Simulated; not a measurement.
# Pd2Co2O4, a composed functional: a self-consistent calculation at fixed positions

Program: an electronic-structure code (development build), plane waves with its own PAW datasets. The cell is a slab in vacuum. It was generated, and needn't be a real material.

## Input

Lengths are in Å, energies in eV and positions fractional. Keys for the starting density, mixing and convergence are left out.

```yaml
crystal:
  lattice:
    - [6.387499, 0.0, 0.0]
    - [0.711626, 5.160568, 0.0]
    - [0.0, 0.0, 11.480764]
  atoms:
    - { symbol: Pd, position: [0.046739, 0.403814, 0.0979], spin: 1.0 }
    - { symbol: Pd, position: [0.111662, 0.923819, 0.211026], spin: 1.0 }
    - { symbol: Co, position: [0.521916, 0.663245, 0.045478], spin: 3.0 }
    - { symbol: Co, position: [0.563598, 0.163041, 0.165713], spin: 3.0 }
    - { symbol: O, position: [0.368973, 0.341681, 0.05615] }
    - { symbol: O, position: [0.399107, 0.844767, 0.17723] }
    - { symbol: O, position: [0.673222, 0.973615, 0.026018] }
    - { symbol: O, position: [0.738896, 0.488977, 0.139035] }
kpoints:
  mp_grid: { grid: [3, 4, 1], shift: [0.0, 0.0, 0.0] }
magnetization:
  spin_polarized: true
scf:
  occupations: { method: fermi_dirac }
hamiltonian:
  pseudopotentials: { kind: paw }
  xc:
    exchange: { pbe: { weight: 1.0, kappa: 1.106, mu: 0.1413 } }
    correlation: { pbe: { weight: 1.0, beta: 0.0672 } }
basis:
  ecutwfc: 420
```

## Result

- Free energy: -26254.8674 eV per cell, -3281.8584 eV per atom (its zero depends on the PAW datasets)
- Energy extrapolated to zero smearing: -26254.6951 eV per cell
- Valence electrons: 94
- k-points at the start of the run: 7
- Spin: collinear
- Total spin moment of the cell: about 0.7 μB

Electrons near each atom are the smooth valence density's integral over a sphere (radii in Å: Pd 1.40, Co 1.39, O 0.95). The spheres may overlap, only waves up to 11 Å⁻¹ are summed, and the values aren't ionic charges. The spin moments are the program's own, from other spheres that don't overlap.

| Atom | Electrons | Spin moment, μB |
|---|---|---|
| Pd 1 | 17.09 | 0.01 |
| Pd 2 | 17.20 | -0.03 |
| Co 3 | 16.75 | -1.81 |
| Co 4 | 16.45 | 2.15 |
| O 5 | 5.52 | 0.13 |
| O 6 | 5.60 | -0.07 |
| O 7 | 5.42 | 0.34 |
| O 8 | 5.53 | -0.08 |

Long-wave Fourier components of the smooth valence density, as its integral over the cell times exp(-iG·r), in electrons:

| h k l | d, Å | Re | Im |
|---|---|---|---|
| 0 0 1 | 11.481 | 60.4 | -58.6 |
| 1 0 0 | 6.328 | -13.4 | -3.72 |
| 0 0 2 | 5.740 | 1.93 | -59.3 |
| 1 0 1 | 5.542 | -20.7 | 4.18 |
| 1 0 -1 | 5.542 | -8.59 | -0.07 |
| 0 1 0 | 5.161 | 1.06 | -1.21 |
| 0 1 1 | 4.707 | -12.7 | -9.69 |
| 0 1 -1 | 4.707 | -6.56 | 7.13 |
| 1 1 0 | 4.297 | 0.26 | -7.70 |
| 1 0 2 | 4.252 | -13.5 | 16.0 |
| 1 0 -2 | 4.252 | -12.2 | 0.38 |
| 1 1 1 | 4.024 | -10.4 | -11.2 |
| 1 1 -1 | 4.024 | -3.47 | -1.10 |
| 0 1 2 | 3.838 | -29.5 | 7.91 |

This state isn't known to be the ground state.
